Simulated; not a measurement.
# Ge2Al2Nd, PBE: a self-consistent calculation at fixed positions

Program: an electronic-structure code (development build), plane waves with its own PAW datasets. The cell matches entry 1537017 of the Crystallography Open Database, at 0.981 times its volume per atom.

## Input

Lengths are in Å, energies in eV and positions fractional. Keys for the starting density, mixing and convergence are left out.

```yaml
crystal:
  lattice:
    - [2.121087, 3.673829, 0.0]
    - [-2.121087, 3.673829, 0.0]
    - [0.0, 0.0, 6.78907]
  atoms:
    - { symbol: Ge, position: [0.3333, 0.3334, 0.26545] }
    - { symbol: Ge, position: [0.6667, 0.6666, 0.73455] }
    - { symbol: Al, position: [0.3333, 0.3334, 0.6423] }
    - { symbol: Al, position: [0.6667, 0.6666, 0.3577] }
    - { symbol: Nd, position: [0.0, 0.0, 0.0] }
kpoints:
  mp_grid: { grid: [5, 5, 3], shift: [0.0, 0.0, 0.5] }
magnetization:
  spin_polarized: false
scf:
  occupations: { method: fermi_dirac }
  lower_state_search: "off"
hamiltonian:
  pseudopotentials: { kind: paw }
  xc: pbe
basis:
  ecutwfc: 420
```

## Result

- Free energy: -16996.6340 eV per cell, -3399.3268 eV per atom (its zero depends on the PAW datasets)
- Energy extrapolated to zero smearing: -16996.3123 eV per cell
- Valence electrons: 48
- k-points at the start of the run: 24
- Spin: not polarised

Electrons near each atom are the smooth valence density's integral over a sphere (radii in Å: Ge 1.40, Al 1.40, Nd 1.40). The spheres may overlap, only waves up to 11 Å⁻¹ are summed, and the values aren't ionic charges.

| Atom | Electrons |
|---|---|
| Ge 1 | 13.23 |
| Ge 2 | 13.23 |
| Al 3 | 2.21 |
| Al 4 | 2.21 |
| Nd 5 | 11.57 |

Long-wave Fourier components of the smooth valence density, as its integral over the cell times exp(-iG·r), in electrons:

| h k l | d, Å | Re | Im |
|---|---|---|---|
| 0 0 1 | 6.789 | 6.53 | 0.00 |
| 0 1 0 | 3.674 | -3.62 | 0.00 |
| 1 1 0 | 3.674 | -3.61 | 0.00 |
| 1 0 0 | 3.674 | -3.61 | 0.00 |
| 0 0 2 | 3.394 | -13.2 | 0.00 |
| 0 1 1 | 3.231 | -8.08 | 0.00 |
| 0 1 -1 | 3.231 | 25.1 | 0.00 |
| 1 1 1 | 3.231 | 25.1 | 0.00 |
| 1 1 -1 | 3.231 | -8.09 | 0.00 |
| 1 0 1 | 3.231 | -8.09 | 0.00 |
| 1 0 -1 | 3.231 | 25.1 | 0.00 |
| 0 1 2 | 2.493 | 16.2 | 0.00 |
| 0 1 -2 | 2.493 | 10.8 | 0.00 |
| 1 0 2 | 2.493 | 16.2 | 0.00 |

This state isn't known to be the ground state.
